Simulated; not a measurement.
# TlLiSnAu, LDA: a self-consistent calculation at fixed positions

Program: an electronic-structure code (development build), plane waves with its own PAW datasets. The cell is a known structure type with other elements put in, then strained and with its atoms displaced. It was generated, and needn't be a real material.

## Input

Lengths are in Å, energies in eV and positions fractional. Keys for the starting density, mixing and convergence are left out.

```yaml
crystal:
  lattice:
    - [-0.000194, 3.467562, 3.467225]
    - [3.462272, 0.005728, 3.461303]
    - [3.466631, 3.466, 0.001368]
  atoms:
    - { symbol: Tl, position: [0.513834, 0.529252, 0.435615] }
    - { symbol: Li, position: [0.74232, 0.753253, 0.74591] }
    - { symbol: Sn, position: [0.021037, 0.015708, 0.993052] }
    - { symbol: Au, position: [0.231514, 0.200558, 0.277629] }
kpoints:
  mp_grid: { grid: [5, 5, 5], shift: [0.0, 0.5, 0.0] }
magnetization:
  spin_polarized: false
scf:
  occupations: { method: fermi_dirac }
  lower_state_search: "off"
hamiltonian:
  pseudopotentials: { kind: paw }
  xc: lda
basis:
  ecutwfc: 420
```

## Result

- Free energy: -30093.2457 eV per cell, -7523.3114 eV per atom (its zero depends on the PAW datasets)
- Energy extrapolated to zero smearing: -30093.2219 eV per cell
- Valence electrons: 49
- k-points at the start of the run: 63
- Spin: not polarised

Electrons near each atom are the smooth valence density's integral over a sphere (radii in Å: Tl 1.40, Li 1.40, Sn 1.40, Au 1.40). The spheres may overlap, only waves up to 11 Å⁻¹ are summed, and the values aren't ionic charges.

| Atom | Electrons |
|---|---|
| Tl 1 | 11.39 |
| Li 2 | 2.62 |
| Sn 3 | 12.25 |
| Au 4 | 17.87 |

Long-wave Fourier components of the smooth valence density, as its integral over the cell times exp(-iG·r), in electrons:

| h k l | d, Å | Re | Im |
|---|---|---|---|
| 1 0 0 | 4.003 | 2.62 | -12.7 |
| 1 1 1 | 4.003 | -2.45 | 8.74 |
| 0 0 1 | 4.000 | -0.69 | -15.1 |
| 0 1 0 | 3.994 | 5.65 | -10.9 |
| 0 1 1 | 3.465 | 1.93 | -0.56 |
| 1 0 1 | 3.464 | 1.60 | 2.27 |
| 1 1 0 | 3.464 | 2.66 | -9.69 |
| 2 1 1 | 2.452 | 22.1 | 1.77 |
| 1 0 -1 | 2.451 | 21.9 | -0.92 |
| 1 1 2 | 2.451 | 22.2 | 2.67 |
| 1 -1 0 | 2.448 | 22.8 | -1.43 |
| 1 2 1 | 2.448 | 21.3 | 2.99 |
| 0 1 -1 | 2.447 | 20.9 | 0.45 |
| 2 1 2 | 2.091 | 2.89 | -9.16 |

This state isn't known to be the ground state.
